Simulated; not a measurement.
# O4Zr2, r2SCAN: a self-consistent calculation at fixed positions

Program: an electronic-structure code (development build), plane waves with its own PAW datasets. The cell is strained, with displaced atoms. It was generated, and needn't be a real material.

## Input

Lengths are in Å, energies in eV and positions fractional. Keys for the starting density, mixing and convergence are left out.

```yaml
crystal:
  lattice:
    - [3.46362866, 0.01917181, -0.03658441]
    - [0.01917181, 3.55062434, 0.01569852]
    - [-0.05278212, 0.02264902, 5.14038742]
  atoms:
    - { symbol: O, position: [0.00909795, 0.49907876, 0.06323337] }
    - { symbol: O, position: [0.00890933, 0.5004992, 0.54231864] }
    - { symbol: O, position: [0.49097185, 0.01343199, 0.44933984] }
    - { symbol: O, position: [0.48852767, 0.98914964, 0.96186284] }
    - { symbol: Zr, position: [0.00291013, 0.97717478, 0.99478991] }
    - { symbol: Zr, position: [0.47396783, 0.51174983, 0.48988948] }
kpoints:
  mp_grid: { grid: [5, 5, 4], shift: [0.5, 0.0, 0.0] }
magnetization:
  spin_polarized: false
scf:
  occupations: { method: fermi_dirac }
  lower_state_search: "off"
hamiltonian:
  pseudopotentials: { kind: paw }
  xc: r2scan
basis:
  ecutwfc: 500
```

## Result

- Free energy: -10662.8025 eV per cell, -1777.1337 eV per atom (its zero depends on the PAW datasets)
- Energy extrapolated to zero smearing: -10662.8025 eV per cell
- Valence electrons: 48
- k-points at the start of the run: 51
- Spin: not polarised

Electrons near each atom are the smooth valence density's integral over a sphere (radii in Å: O 0.95, Zr 1.40). The spheres may overlap, only waves up to 11 Å⁻¹ are summed, and the values aren't ionic charges.

| Atom | Electrons |
|---|---|
| O 1 | 6.08 |
| O 2 | 6.21 |
| O 3 | 6.10 |
| O 4 | 6.20 |
| Zr 5 | 12.50 |
| Zr 6 | 12.60 |

Long-wave Fourier components of the smooth valence density, as its integral over the cell times exp(-iG·r), in electrons:

| h k l | d, Å | Re | Im |
|---|---|---|---|
| 0 0 1 | 5.139 | -0.12 | -1.42 |
| 0 1 0 | 3.550 | -0.07 | 1.42 |
| 1 0 0 | 3.463 | 0.06 | -2.45 |
| 0 1 1 | 2.933 | 11.6 | 1.82 |
| 0 1 -1 | 2.909 | 11.9 | 0.24 |
| 1 0 -1 | 2.900 | 11.2 | 0.42 |
| 1 0 1 | 2.844 | 10.8 | 1.08 |
| 0 0 2 | 2.570 | 23.7 | 0.32 |
| 1 1 0 | 2.493 | -6.72 | 1.00 |
| 1 -1 0 | 2.465 | -6.83 | 0.23 |
| 1 1 -1 | 2.251 | -0.08 | -1.05 |
| 1 -1 -1 | 2.241 | 0.15 | -1.65 |
| 1 1 1 | 2.235 | 0.26 | 0.09 |
| 1 -1 1 | 2.205 | 0.05 | -0.52 |

This state isn't known to be the ground state.
